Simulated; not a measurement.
# H4S4Li4, r2SCAN: a self-consistent calculation at fixed positions

Program: an electronic-structure code (development build), plane waves with its own PAW datasets. The cell is strained, with displaced atoms. It was generated, and needn't be a real material.

## Input

Lengths are in Å, energies in eV and positions fractional. Keys for the starting density, mixing and convergence are left out.

```yaml
crystal:
  lattice:
    - [6.130311, -0.051015, -0.013395]
    - [-0.03267, 3.993735, 0.017767]
    - [-0.017065, 0.035343, 7.860188]
  atoms:
    - { symbol: H, position: [0.996256, 0.993439, 0.432359] }
    - { symbol: H, position: [0.002841, 0.005488, 0.935245] }
    - { symbol: H, position: [0.497277, 0.121588, 0.003545] }
    - { symbol: H, position: [0.49682, 0.881414, 0.497027] }
    - { symbol: S, position: [0.507464, 0.459715, 0.005255] }
    - { symbol: S, position: [0.496376, 0.534574, 0.503153] }
    - { symbol: S, position: [0.003463, 0.999418, 0.261985] }
    - { symbol: S, position: [0.995534, 0.996965, 0.756422] }
    - { symbol: Li, position: [0.249021, 0.512468, 0.741915] }
    - { symbol: Li, position: [0.749832, 0.50054, 0.251382] }
    - { symbol: Li, position: [0.758312, 0.491046, 0.74944] }
    - { symbol: Li, position: [0.25109, 0.505515, 0.244089] }
kpoints:
  mp_grid: { grid: [3, 5, 3], shift: [0.0, 0.0, 0.0] }
magnetization:
  spin_polarized: false
scf:
  occupations: { method: fermi_dirac }
  lower_state_search: "off"
hamiltonian:
  pseudopotentials: { kind: paw }
  xc: r2scan
basis:
  ecutwfc: 500
```

## Result

- Free energy: -4517.9171 eV per cell, -376.4931 eV per atom (its zero depends on the PAW datasets)
- Energy extrapolated to zero smearing: -4517.9171 eV per cell
- Valence electrons: 40
- k-points at the start of the run: 23
- Spin: not polarised

Electrons near each atom are the smooth valence density's integral over a sphere (radii in Å: H 0.66, S 1.32, Li 1.40). The spheres may overlap, only waves up to 11 Å⁻¹ are summed, and the values aren't ionic charges.

| Atom | Electrons |
|---|---|
| H 1 | 0.76 |
| H 2 | 0.69 |
| H 3 | 0.75 |
| H 4 | 0.71 |
| S 5 | 5.54 |
| S 6 | 5.51 |
| S 7 | 5.55 |
| S 8 | 5.49 |
| Li 9 | 2.71 |
| Li 10 | 2.73 |
| Li 11 | 2.75 |
| Li 12 | 2.74 |

Long-wave Fourier components of the smooth valence density, as its integral over the cell times exp(-iG·r), in electrons:

| h k l | d, Å | Re | Im |
|---|---|---|---|
| 0 0 1 | 7.860 | -0.25 | -0.12 |
| 1 0 0 | 6.130 | 0.12 | 0.13 |
| 1 0 -1 | 4.843 | 0.05 | 0.09 |
| 1 0 1 | 4.824 | -0.36 | 0.55 |
| 0 1 0 | 3.993 | -5.99 | 0.07 |
| 0 0 2 | 3.930 | -6.22 | 1.26 |
| 0 1 1 | 3.573 | -0.10 | -2.66 |
| 0 1 -1 | 3.547 | 0.01 | -2.70 |
| 1 -1 0 | 3.371 | 12.5 | -0.27 |
| 1 1 0 | 3.321 | 13.0 | 0.12 |
| 1 0 -2 | 3.315 | -12.7 | -2.09 |
| 1 0 2 | 3.302 | -13.3 | 2.11 |
| 1 -1 -1 | 3.110 | 0.04 | -2.10 |
| 1 -1 1 | 3.087 | -0.29 | -2.77 |

This state isn't known to be the ground state.
